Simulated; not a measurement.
# S10Bi6, r2SCAN: a self-consistent calculation at fixed positions

Program: an electronic-structure code (development build), plane waves with its own PAW datasets. The cell is a known structure type with other elements put in, then strained and with its atoms displaced. It was generated, and needn't be a real material.

## Input

Lengths are in Å, energies in eV and positions fractional. Keys for the starting density, mixing and convergence are left out.

```yaml
crystal:
  lattice:
    - [12.227347, -0.000301, -0.002468]
    - [-0.000153, 6.217044, 3.0e-05]
    - [-0.000949, 2.2e-05, 4.705579]
  atoms:
    - { symbol: S, position: [0.227915, 0.054355, 0.000404] }
    - { symbol: S, position: [0.779406, 0.898224, 0.921052] }
    - { symbol: S, position: [0.702303, 0.405664, 0.996554] }
    - { symbol: S, position: [0.246064, 0.525712, 0.042034] }
    - { symbol: Bi, position: [0.143922, 0.340044, 0.474083] }
    - { symbol: Bi, position: [0.835178, 0.648274, 0.509777] }
    - { symbol: Bi, position: [0.652064, 0.196448, 0.519036] }
    - { symbol: Bi, position: [0.360494, 0.831849, 0.53206] }
    - { symbol: S, position: [0.023448, 0.443966, 0.009626] }
    - { symbol: S, position: [0.507339, 0.981967, 0.054448] }
    - { symbol: S, position: [0.393532, 0.315645, 0.480817] }
    - { symbol: S, position: [0.600794, 0.683777, 0.517909] }
    - { symbol: S, position: [0.879516, 0.17346, 0.450233] }
    - { symbol: S, position: [0.12196, 0.814237, 0.545603] }
    - { symbol: Bi, position: [0.016093, 0.006466, 0.983571] }
    - { symbol: Bi, position: [0.500923, 0.487438, 0.00731] }
kpoints:
  mp_grid: { grid: [2, 3, 4], shift: [0.0, 0.5, 0.5] }
magnetization:
  spin_polarized: false
scf:
  occupations: { method: fermi_dirac }
  lower_state_search: "off"
hamiltonian:
  pseudopotentials: { kind: paw }
  xc: r2scan
basis:
  ecutwfc: 500
```

## Result

- Free energy: -83521.6306 eV per cell, -5220.1019 eV per atom (its zero depends on the PAW datasets)
- Energy extrapolated to zero smearing: -83521.5056 eV per cell
- Valence electrons: 150
- k-points at the start of the run: 12
- Spin: not polarised

Electrons near each atom are the smooth valence density's integral over a sphere (radii in Å: S 1.32, Bi 1.40). The spheres may overlap, only waves up to 11 Å⁻¹ are summed, and the values aren't ionic charges.

| Atom | Electrons |
|---|---|
| S 1 | 5.22 |
| S 2 | 5.22 |
| S 3 | 5.37 |
| S 4 | 5.16 |
| Bi 5 | 12.61 |
| Bi 6 | 12.57 |
| Bi 7 | 12.59 |
| Bi 8 | 12.48 |
| S 9 | 5.23 |
| S 10 | 5.15 |
| S 11 | 5.21 |
| S 12 | 5.24 |
| S 13 | 5.19 |
| S 14 | 5.23 |
| Bi 15 | 12.68 |
| Bi 16 | 12.69 |

Long-wave Fourier components of the smooth valence density, as its integral over the cell times exp(-iG·r), in electrons:

| h k l | d, Å | Re | Im |
|---|---|---|---|
| 1 0 0 | 12.227 | -1.94 | -0.68 |
| 0 1 0 | 6.217 | -3.58 | -4.63 |
| 2 0 0 | 6.114 | 3.67 | -7.70 |
| 1 -1 0 | 5.542 | 9.14 | -0.18 |
| 1 1 0 | 5.542 | 9.66 | -4.35 |
| 0 0 1 | 4.706 | -13.3 | 2.17 |
| 1 0 -1 | 4.392 | 5.04 | -3.38 |
| 1 0 1 | 4.391 | -1.34 | -3.12 |
| 2 -1 0 | 4.359 | 24.5 | 5.06 |
| 2 1 0 | 4.359 | -20.9 | 1.07 |
| 3 0 0 | 4.076 | -4.69 | -8.08 |
| 0 1 1 | 3.752 | -3.18 | 2.63 |
| 0 1 -1 | 3.752 | 8.27 | -6.07 |
| 2 0 -1 | 3.730 | 22.7 | -2.58 |

This state isn't known to be the ground state.
